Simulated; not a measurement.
# MnBi2Te4, a composed functional: a self-consistent calculation at fixed positions

Program: an electronic-structure code (development build), plane waves with its own PAW datasets. The cell is disordered. It was generated, and needn't be a real material.

## Input

Lengths are in Å, energies in eV and positions fractional. Keys for the starting density, mixing and convergence are left out.

```yaml
crystal:
  lattice:
    - [5.979546, 1.228454, 0.716967]
    - [-0.544649, 5.888382, 0.913046]
    - [0.006499, 0.023866, 6.374772]
  atoms:
    - { symbol: Mn, position: [0.329907, 0.299979, 0.261144] }
    - { symbol: Bi, position: [0.880664, 0.495124, 0.516836] }
    - { symbol: Bi, position: [0.777487, 0.496722, 0.024883] }
    - { symbol: Te, position: [0.435645, 0.776324, 0.343546] }
    - { symbol: Te, position: [0.272191, 0.636483, 0.830791] }
    - { symbol: Te, position: [0.912935, 0.019646, 0.320802] }
    - { symbol: Te, position: [0.858097, 0.01614, 0.828843] }
kpoints:
  mp_grid: { grid: [3, 3, 3], shift: [0.0, 0.0, 0.5] }
magnetization:
  spin_polarized: false
scf:
  occupations: { method: methfessel_paxton, width: 0.05 }
  lower_state_search: "off"
hamiltonian:
  pseudopotentials: { kind: paw }
  xc:
    exchange: { pbe: { weight: 1.0, kappa: 0.454, mu: 0.1655 } }
    correlation: pbe
basis:
  ecutwfc: 420
```

## Result

- Free energy: -56142.1783 eV per cell, -8020.3112 eV per atom (its zero depends on the PAW datasets)
- Energy extrapolated to zero smearing: -56142.1780 eV per cell
- Valence electrons: 109
- k-points at the start of the run: 14
- Spin: not polarised

Electrons near each atom are the smooth valence density's integral over a sphere (radii in Å: Mn 1.40, Bi 1.40, Te 1.40). The spheres may overlap, only waves up to 11 Å⁻¹ are summed, and the values aren't ionic charges.

| Atom | Electrons |
|---|---|
| Mn 1 | 13.82 |
| Bi 2 | 12.71 |
| Bi 3 | 12.72 |
| Te 4 | 13.96 |
| Te 5 | 13.92 |
| Te 6 | 13.96 |
| Te 7 | 13.97 |

Long-wave Fourier components of the smooth valence density, as its integral over the cell times exp(-iG·r), in electrons:

| h k l | d, Å | Re | Im |
|---|---|---|---|
| 0 0 1 | 6.265 | -1.29 | -13.8 |
| 1 0 0 | 6.066 | 10.5 | 7.66 |
| 0 1 0 | 5.875 | -8.42 | 7.25 |
| 0 1 1 | 4.629 | -14.3 | -5.78 |
| 1 0 1 | 4.596 | -7.21 | 14.3 |
| 1 1 0 | 4.472 | 14.9 | -0.81 |
| 1 0 -1 | 4.154 | 4.91 | -8.92 |
| 0 1 -1 | 4.008 | 5.89 | 2.98 |
| 1 -1 0 | 4.006 | 3.71 | 16.5 |
| 1 1 1 | 4.004 | -1.09 | 19.1 |
| 1 -1 -1 | 3.424 | 7.35 | 12.6 |
| 1 1 -1 | 3.360 | 16.0 | -3.54 |
| 1 -1 1 | 3.328 | -0.94 | -17.1 |
| 0 0 2 | 3.132 | -15.0 | 30.1 |

This state isn't known to be the ground state.
